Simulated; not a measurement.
# GaMn3CSr2F2Ti2P2, r2SCAN: a self-consistent calculation at fixed positions

Program: an electronic-structure code (development build), plane waves with its own PAW datasets. The cell is a stack of two films. It was generated, and needn't be a real material.

## Input

Lengths are in Å, energies in eV and positions fractional. Keys for the starting density, mixing and convergence are left out.

```yaml
crystal:
  lattice:
    - [3.987424, 0.031381, -0.077531]
    - [-0.031381, -3.783018, 0.01229]
    - [-0.271609, -0.043055, 14.233231]
  atoms:
    - { symbol: Ga, position: [0.842393, 0.991955, 0.211821] }
    - { symbol: Mn, position: [0.308568, 0.58311, 0.214254] }
    - { symbol: Mn, position: [0.815803, 0.527542, 0.06335] }
    - { symbol: Mn, position: [0.354179, 0.024756, 0.072958] }
    - { symbol: C, position: [0.353017, 0.50871, 0.067603] }
    - { symbol: Sr, position: [0.761253, 0.176484, 0.700315] }
    - { symbol: Sr, position: [0.266429, 0.70352, 0.91678] }
    - { symbol: F, position: [0.214089, 0.173219, 0.795338] }
    - { symbol: F, position: [0.740473, 0.714045, 0.809033] }
    - { symbol: Ti, position: [0.261526, 0.203635, 0.466959] }
    - { symbol: Ti, position: [0.798063, 0.695085, 0.47289] }
    - { symbol: P, position: [0.17069, 0.705681, 0.573861] }
    - { symbol: P, position: [0.720489, 0.162899, 0.362036] }
kpoints:
  mp_grid: { grid: [5, 5, 2], shift: [0.5, 0.0, 0.0] }
magnetization:
  spin_polarized: false
scf:
  occupations: { method: fermi_dirac }
  lower_state_search: "off"
hamiltonian:
  pseudopotentials: { kind: paw }
  xc: r2scan
basis:
  ecutwfc: 500
```

## Result

- Free energy: -31013.0609 eV per cell, -2385.6201 eV per atom (its zero depends on the PAW datasets)
- Energy extrapolated to zero smearing: -31012.8262 eV per cell
- Valence electrons: 130
- k-points at the start of the run: 26
- Spin: not polarised

Electrons near each atom are the smooth valence density's integral over a sphere (radii in Å: Ga 1.40, Mn 1.40, C 1.06, Sr 1.40, F 0.96, Ti 1.40, P 1.39). The spheres may overlap, only waves up to 11 Å⁻¹ are summed, and the values aren't ionic charges.

| Atom | Electrons |
|---|---|
| Ga 1 | 12.21 |
| Mn 2 | 14.32 |
| Mn 3 | 14.84 |
| Mn 4 | 15.19 |
| C 5 | 4.20 |
| Sr 6 | 8.12 |
| Sr 7 | 8.29 |
| F 8 | 6.77 |
| F 9 | 6.76 |
| Ti 10 | 11.17 |
| Ti 11 | 11.50 |
| P 12 | 5.12 |
| P 13 | 4.81 |

Long-wave Fourier components of the smooth valence density, as its integral over the cell times exp(-iG·r), in electrons:

| h k l | d, Å | Re | Im |
|---|---|---|---|
| 0 0 1 | 14.225 | 16.1 | -19.5 |
| 0 0 2 | 7.112 | 6.21 | -16.1 |
| 0 0 3 | 4.742 | -26.0 | -22.3 |
| 1 0 0 | 3.985 | 0.84 | -3.34 |
| 1 0 -1 | 3.876 | -3.44 | -9.28 |
| 1 0 1 | 3.799 | -9.75 | -4.24 |
| 0 1 0 | 3.783 | -0.15 | 7.92 |
| 0 1 1 | 3.661 | 0.48 | 10.2 |
| 0 1 -1 | 3.650 | -9.23 | 5.85 |
| 0 0 4 | 3.556 | 20.3 | -1.35 |
| 1 0 -2 | 3.535 | -3.59 | -7.62 |
| 1 0 2 | 3.421 | -0.62 | -3.86 |
| 0 1 2 | 3.348 | -8.83 | 3.53 |
| 0 1 -2 | 3.332 | -6.27 | 2.74 |

This state isn't known to be the ground state.
